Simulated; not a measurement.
# Ba6N4Ge4, r2SCAN: a self-consistent calculation at fixed positions

Program: an electronic-structure code (development build), plane waves with its own PAW datasets. The cell is disordered. It was generated, and needn't be a real material.

## Input

Lengths are in Å, energies in eV and positions fractional. Keys for the starting density, mixing and convergence are left out.

```yaml
crystal:
  lattice:
    - [9.177929, -1.249038, 0.431254]
    - [0.334086, 6.78016, -1.311911]
    - [0.526546, -0.338818, 6.272851]
  atoms:
    - { symbol: Ba, position: [0.561115, 0.432915, 0.790061] }
    - { symbol: Ba, position: [0.674575, 0.910631, 0.629153] }
    - { symbol: "N", position: [0.265013, 0.916285, 0.098864] }
    - { symbol: "N", position: [0.340522, 0.803772, 0.588244] }
    - { symbol: "N", position: [0.721353, 0.656654, 0.134724] }
    - { symbol: "N", position: [0.246341, 0.196699, 0.245741] }
    - { symbol: Ge, position: [0.204509, 0.671761, 0.28218] }
    - { symbol: Ge, position: [0.334056, 0.467894, 0.478654] }
    - { symbol: Ge, position: [0.852097, 0.32668, 0.914512] }
    - { symbol: Ge, position: [0.009954, 0.919173, 0.467419] }
    - { symbol: Ba, position: [0.929146, 0.321323, 0.3802] }
    - { symbol: Ba, position: [0.179641, 0.225758, 0.828139] }
    - { symbol: Ba, position: [0.548239, 0.136977, 0.214427] }
    - { symbol: Ba, position: [0.038381, 0.714953, 0.853358] }
kpoints:
  mp_grid: { grid: [2, 3, 3], shift: [0.0, 0.5, 0.5] }
magnetization:
  spin_polarized: false
scf:
  occupations: { method: fermi_dirac }
  lower_state_search: "off"
hamiltonian:
  pseudopotentials: { kind: paw }
  xc: r2scan
basis:
  ecutwfc: 500
```

## Result

- Free energy: -54531.5811 eV per cell, -3895.1129 eV per atom (its zero depends on the PAW datasets)
- Energy extrapolated to zero smearing: -54531.4153 eV per cell
- Valence electrons: 136
- k-points at the start of the run: 10
- Spin: not polarised

Electrons near each atom are the smooth valence density's integral over a sphere (radii in Å: Ba 1.40, N 1.02, Ge 1.40). The spheres may overlap, only waves up to 11 Å⁻¹ are summed, and the values aren't ionic charges.

| Atom | Electrons |
|---|---|
| Ba 1 | 7.45 |
| Ba 2 | 7.40 |
| N 3 | 4.42 |
| N 4 | 4.42 |
| N 5 | 4.34 |
| N 6 | 4.48 |
| Ge 7 | 12.85 |
| Ge 8 | 12.91 |
| Ge 9 | 12.92 |
| Ge 10 | 12.85 |
| Ba 11 | 7.42 |
| Ba 12 | 7.44 |
| Ba 13 | 7.39 |
| Ba 14 | 7.42 |

Long-wave Fourier components of the smooth valence density, as the integral over the cell of the density times exp(-iG·r), in electrons:

| h k l | d, Å | Re | Im |
|---|---|---|---|
| 1 0 0 | 9.168 | 14.4 | -16.1 |
| 0 1 0 | 6.703 | -8.13 | -2.00 |
| 0 0 1 | 6.081 | -12.4 | -5.95 |
| 1 -1 0 | 5.581 | -6.49 | -0.54 |
| 1 0 1 | 5.368 | -14.9 | 15.5 |
| 1 1 0 | 5.255 | 19.0 | 7.67 |
| 0 1 -1 | 5.122 | -11.3 | -10.1 |
| 1 0 -1 | 4.813 | 16.6 | 15.8 |
| 1 -1 1 | 4.782 | -18.9 | -7.84 |
| 2 0 0 | 4.584 | -10.8 | 1.89 |
| 1 1 -1 | 4.214 | -20.5 | -22.2 |
| 0 1 1 | 4.066 | 2.74 | -14.7 |
| 2 -1 0 | 3.900 | -3.41 | -10.5 |
| 2 0 1 | 3.888 | -9.82 | 3.73 |

This state isn't known to be the ground state.
